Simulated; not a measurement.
# W4O12, PBE: a self-consistent calculation at fixed positions

Program: an electronic-structure code (development build), plane waves with its own PAW datasets. The cell matches entry 1521532 of the Crystallography Open Database, at 1.034 times its volume per atom.

## Input

Lengths are in Å, energies in eV and positions fractional. Keys for the starting density, mixing and convergence are left out.

```yaml
crystal:
  lattice:
    - [5.34779064, 0.0, 0.0]
    - [0.0, 5.34779064, 0.0]
    - [0.0, 0.0, 7.9507495]
  atoms:
    - { symbol: W, position: [0.25, 0.25, 0.2832] }
    - { symbol: W, position: [0.75, 0.75, 0.2168] }
    - { symbol: W, position: [0.75, 0.75, 0.7168] }
    - { symbol: W, position: [0.25, 0.25, 0.7832] }
    - { symbol: O, position: [0.9751, 0.0249, 0.25] }
    - { symbol: O, position: [0.4751, 0.9751, 0.25] }
    - { symbol: O, position: [0.5249, 0.4751, 0.25] }
    - { symbol: O, position: [0.0249, 0.5249, 0.25] }
    - { symbol: O, position: [0.0249, 0.9751, 0.75] }
    - { symbol: O, position: [0.5249, 0.0249, 0.75] }
    - { symbol: O, position: [0.4751, 0.5249, 0.75] }
    - { symbol: O, position: [0.9751, 0.4751, 0.75] }
    - { symbol: O, position: [0.25, 0.25, 0.003] }
    - { symbol: O, position: [0.75, 0.75, 0.497] }
    - { symbol: O, position: [0.75, 0.75, 0.997] }
    - { symbol: O, position: [0.25, 0.25, 0.503] }
kpoints:
  mp_grid: { grid: [4, 4, 3], shift: [0.5, 0.5, 0.0] }
magnetization:
  spin_polarized: true
scf:
  occupations: { method: fermi_dirac, width: 0.0345 }
hamiltonian:
  pseudopotentials: { kind: paw }
  xc: pbe
basis:
  ecutwfc: 420
```

## Result

- Free energy: -48353.5450 eV per cell, -3022.0966 eV per atom (its zero depends on the PAW datasets)
- Energy extrapolated to zero smearing: -48353.5450 eV per cell
- Valence electrons: 128
- k-points at the start of the run: 6
- Spin: collinear, with every site's spin moment under 0.01 μB

Electrons near each atom are the smooth valence density's integral over a sphere (radii in Å: W 1.40, O 0.95). The spheres may overlap, only waves up to 11 Å⁻¹ are summed, and the values aren't ionic charges.

| Atom | Electrons |
|---|---|
| W 1 | 13.50 |
| W 2 | 13.50 |
| W 3 | 13.50 |
| W 4 | 13.50 |
| O 5 | 5.78 |
| O 6 | 5.78 |
| O 7 | 5.78 |
| O 8 | 5.78 |
| O 9 | 5.78 |
| O 10 | 5.78 |
| O 11 | 5.78 |
| O 12 | 5.78 |
| O 13 | 5.78 |
| O 14 | 5.78 |
| O 15 | 5.78 |
| O 16 | 5.78 |

Long-wave Fourier components of the smooth valence density, as its integral over the cell times exp(-iG·r), in electrons:

| h k l | d, Å | Re | Im |
|---|---|---|---|
| 0 0 2 | 3.975 | -53.6 | 0.00 |
| 1 1 0 | 3.781 | -53.8 | 0.00 |
| 1 -1 0 | 3.781 | 53.8 | 0.00 |
| 0 1 2 | 3.190 | 11.7 | 0.00 |
| 0 1 -2 | 3.190 | -11.7 | 0.00 |
| 1 0 2 | 3.190 | 11.7 | 0.00 |
| 1 0 -2 | 3.190 | -11.7 | 0.00 |
| 1 1 2 | 2.740 | 5.72 | 0.00 |
| 1 1 -2 | 2.740 | 5.72 | 0.00 |
| 1 -1 2 | 2.740 | -5.72 | 0.00 |
| 1 -1 -2 | 2.740 | -5.72 | 0.00 |
| 0 2 0 | 2.674 | -9.73 | 0.00 |
| 2 0 0 | 2.674 | -9.73 | 0.00 |
| 1 2 1 | 2.290 | -8.67 | 0.00 |

This state isn't known to be the ground state.
